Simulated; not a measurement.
# Ir2Si2Gd, PBE: a self-consistent calculation at fixed positions

Program: an electronic-structure code (development build), plane waves with its own PAW datasets. The cell is a known structure type with other elements put in, then strained and with its atoms displaced. It was generated, and needn't be a real material.

## Input

Lengths are in Å, energies in eV and positions fractional. Keys for the starting density, mixing and convergence are left out.

```yaml
crystal:
  lattice:
    - [0.041561, 4.318608, 0.059371]
    - [4.23719, 0.041561, -0.037196]
    - [2.182295, 2.111578, -4.998619]
  atoms:
    - { symbol: Ir, position: [0.754392, 0.22573, 0.469819] }
    - { symbol: Ir, position: [0.291783, 0.69475, 0.476475] }
    - { symbol: Si, position: [0.360492, 0.345429, 0.206607] }
    - { symbol: Si, position: [0.675202, 0.68208, 0.746438] }
    - { symbol: Gd, position: [0.960667, 0.027831, 0.990055] }
kpoints:
  mp_grid: { grid: [5, 5, 4], shift: [0.0, 0.0, 0.5] }
magnetization:
  spin_polarized: false
scf:
  occupations: { method: fermi_dirac }
  lower_state_search: "off"
hamiltonian:
  pseudopotentials: { kind: paw }
  xc: pbe
basis:
  ecutwfc: 420
```

## Result

- Free energy: -34471.0687 eV per cell, -6894.2137 eV per atom (its zero depends on the PAW datasets)
- Energy extrapolated to zero smearing: -34470.6260 eV per cell
- Valence electrons: 60
- k-points at the start of the run: 50
- Spin: not polarised

Electrons near each atom are the smooth valence density's integral over a sphere (radii in Å: Ir 1.40, Si 1.40, Gd 1.40). The spheres may overlap, only waves up to 11 Å⁻¹ are summed, and the values aren't ionic charges.

| Atom | Electrons |
|---|---|
| Ir 1 | 16.09 |
| Ir 2 | 15.94 |
| Si 3 | 3.68 |
| Si 4 | 3.83 |
| Gd 5 | 15.85 |

Long-wave Fourier components of the smooth valence density, as its integral over the cell times exp(-iG·r), in electrons:

| h k l | d, Å | Re | Im |
|---|---|---|---|
| 0 0 1 | 5.008 | -12.4 | -3.67 |
| 1 0 0 | 4.005 | 7.48 | 3.86 |
| 0 1 1 | 3.927 | 10.9 | -0.91 |
| 1 0 1 | 3.925 | 12.1 | 3.87 |
| 0 1 0 | 3.877 | 8.38 | -2.66 |
| 1 1 1 | 3.054 | -7.09 | -4.20 |
| 1 -1 0 | 2.994 | -6.24 | 11.8 |
| 1 0 -1 | 2.677 | 11.9 | 0.94 |
| 0 1 2 | 2.645 | 8.83 | -0.96 |
| 1 1 0 | 2.615 | 25.6 | 2.64 |
| 1 -1 -1 | 2.606 | 22.9 | -5.76 |
| 1 0 2 | 2.606 | 6.33 | 2.94 |
| 0 1 -1 | 2.600 | 11.8 | -2.24 |
| 1 1 2 | 2.599 | 25.1 | 9.13 |

This state isn't known to be the ground state.
